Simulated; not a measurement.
# Sb2NdNi2, PBE with spin-orbit coupling: a self-consistent calculation at fixed positions

Program: an electronic-structure code (development build), plane waves with its own PAW datasets. The cell is strained, with displaced atoms. It was generated, and needn't be a real material.

## Input

Lengths are in Å, energies in eV and positions fractional. Keys for the starting density, mixing and convergence are left out.

```yaml
crystal:
  lattice:
    - [0.041624, 4.287724, -0.116149]
    - [4.156735, 0.041624, -0.019756]
    - [2.12196, 2.298604, -4.808024]
  atoms:
    - { symbol: Sb, position: [0.390998, 0.368624, 0.262334] }
    - { symbol: Sb, position: [0.645084, 0.59544, 0.736429] }
    - { symbol: Nd, position: [0.991687, 0.01283, 0.008993], spin: 3, spin_axis: [0.36993, 0.40072, -0.8382] }
    - { symbol: Ni, position: [0.762775, 0.234068, 0.504791], spin: 2, spin_axis: [0.36993, 0.40072, -0.8382] }
    - { symbol: Ni, position: [0.233512, 0.778322, 0.509695], spin: 2, spin_axis: [0.36993, 0.40072, -0.8382] }
kpoints:
  mp_grid: { grid: [5, 5, 4], shift: [0.5, 0.0, 0.5] }
magnetization:
  noncollinear: true
  spin_orbit: true
scf:
  occupations: { method: fermi_dirac }
hamiltonian:
  pseudopotentials: { kind: paw_fr }
  xc: pbe
basis:
  ecutwfc: 420
```

## Result

- Free energy: -31992.8710 eV per cell, -6398.5742 eV per atom (its zero depends on the PAW datasets)
- Energy extrapolated to zero smearing: -31992.8034 eV per cell
- Valence electrons: 80
- k-points at the start of the run: 100
- Spin: spinor wavefunctions
- Total spin moment of the cell: about (2.8, 1.5, 0.0) μB

Electrons near each atom are the smooth valence density's integral over a sphere (radii in Å: Sb 1.40, Nd 1.40, Ni 1.38). The spheres may overlap, only waves up to 11 Å⁻¹ are summed, and the values aren't ionic charges. The spin moments are the program's own, under a smooth weight round each atom that overlaps its neighbours', so an atom can show some of a neighbour's spin and they needn't add up to the total.

| Atom | Electrons | Spin moment (x, y, z), μB |
|---|---|---|
| Sb 1 | 13.74 | 0.00, 0.00, 0.00 |
| Sb 2 | 13.78 | 0.00, 0.00, 0.00 |
| Nd 3 | 11.70 | 2.52, 1.38, 0.01 |
| Ni 4 | 18.24 | -0.01, 0.00, 0.00 |
| Ni 5 | 18.26 | -0.01, 0.00, 0.00 |

Long-wave Fourier components of the smooth valence density, as its integral over the cell times exp(-iG·r), in electrons:

| h k l | d, Å | Re | Im |
|---|---|---|---|
| 0 0 1 | 4.735 | -23.9 | 0.88 |
| 1 0 1 | 3.985 | -7.66 | 1.61 |
| 1 0 0 | 3.823 | -3.37 | 2.16 |
| 0 1 1 | 3.818 | -8.57 | -2.24 |
| 0 1 0 | 3.793 | -3.21 | -2.66 |
| 1 1 1 | 3.012 | -3.10 | 1.50 |
| 1 -1 0 | 2.954 | -3.04 | -4.43 |
| 1 0 2 | 2.610 | 19.5 | -1.78 |
| 1 1 2 | 2.595 | 26.9 | -3.77 |
| 1 -1 1 | 2.543 | 29.6 | 0.54 |
| 0 1 2 | 2.524 | 22.0 | 0.03 |
| 0 1 -1 | 2.503 | 12.6 | 1.03 |
| 1 1 0 | 2.491 | 30.5 | -0.82 |
| 1 0 -1 | 2.476 | 13.7 | -0.96 |

This state isn't known to be the ground state. An open f shell has many self-consistent states, and a run often ends in a higher one.
